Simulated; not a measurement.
# Ca2Au4Ge4, PBE: a self-consistent calculation at fixed positions

Program: an electronic-structure code (development build), plane waves with its own PAW datasets. The cell is a slab in vacuum. It was generated, and needn't be a real material.

## Input

Lengths are in Å, energies in eV and positions fractional. Keys for the starting density, mixing and convergence are left out.

```yaml
crystal:
  lattice:
    - [4.353045, 0.0, 0.0]
    - [2.278801, -5.335013, 0.0]
    - [0.0, 0.0, 17.687885]
  atoms:
    - { symbol: Ca, position: [0.997243, 0.016811, 0.022308] }
    - { symbol: Ca, position: [0.819863, 0.366912, 0.265247] }
    - { symbol: Au, position: [0.624451, 0.630325, 0.094644] }
    - { symbol: Au, position: [0.547893, 0.931369, 0.319408] }
    - { symbol: Au, position: [0.1351, 0.754991, 0.197131] }
    - { symbol: Au, position: [0.00279, 0.104894, 0.452615] }
    - { symbol: Ge, position: [0.341942, 0.39779, 0.107389] }
    - { symbol: Ge, position: [0.122015, 0.734314, 0.346905] }
    - { symbol: Ge, position: [0.51999, 0.014433, 0.174823] }
    - { symbol: Ge, position: [0.342082, 0.360065, 0.421696] }
kpoints:
  mp_grid: { grid: [5, 4, 1], shift: [0.0, 0.5, 0.0] }
magnetization:
  spin_polarized: false
scf:
  occupations: { method: fermi_dirac }
  lower_state_search: "off"
hamiltonian:
  pseudopotentials: { kind: paw }
  xc: pbe
basis:
  ecutwfc: 420
```

## Result

- Free energy: -73411.1262 eV per cell, -7341.1126 eV per atom (its zero depends on the PAW datasets)
- Energy extrapolated to zero smearing: -73411.0541 eV per cell
- Valence electrons: 152
- k-points at the start of the run: 10
- Spin: not polarised

Electrons near each atom are the smooth valence density's integral over a sphere (radii in Å: Ca 1.40, Au 1.40, Ge 1.40). The spheres may overlap, only waves up to 11 Å⁻¹ are summed, and the values aren't ionic charges.

| Atom | Electrons |
|---|---|
| Ca 1 | 8.32 |
| Ca 2 | 8.40 |
| Au 3 | 18.15 |
| Au 4 | 17.99 |
| Au 5 | 18.08 |
| Au 6 | 17.76 |
| Ge 7 | 13.47 |
| Ge 8 | 13.22 |
| Ge 9 | 13.20 |
| Ge 10 | 12.83 |

Long-wave Fourier components of the smooth valence density, as its integral over the cell times exp(-iG·r), in electrons:

| h k l | d, Å | Re | Im |
|---|---|---|---|
| 0 0 1 | 17.688 | 1.44 | -101 |
| 0 0 2 | 8.844 | -6.37 | -5.09 |
| 0 0 3 | 5.896 | -8.89 | -36.4 |
| 0 1 0 | 5.335 | 12.6 | 12.4 |
| 0 1 1 | 5.108 | 5.15 | 9.10 |
| 0 1 -1 | 5.108 | -32.4 | 23.5 |
| 0 1 2 | 4.568 | 5.68 | -8.78 |
| 0 1 -2 | 4.568 | -13.8 | -41.0 |
| 0 0 4 | 4.422 | -18.6 | 5.65 |
| 1 1 0 | 4.057 | 8.93 | 9.80 |
| 1 0 0 | 4.003 | -5.73 | -15.2 |
| 0 1 3 | 3.956 | -8.38 | 24.3 |
| 0 1 -3 | 3.956 | 17.3 | -3.50 |
| 1 1 1 | 3.954 | 9.52 | -2.24 |

This state isn't known to be the ground state.
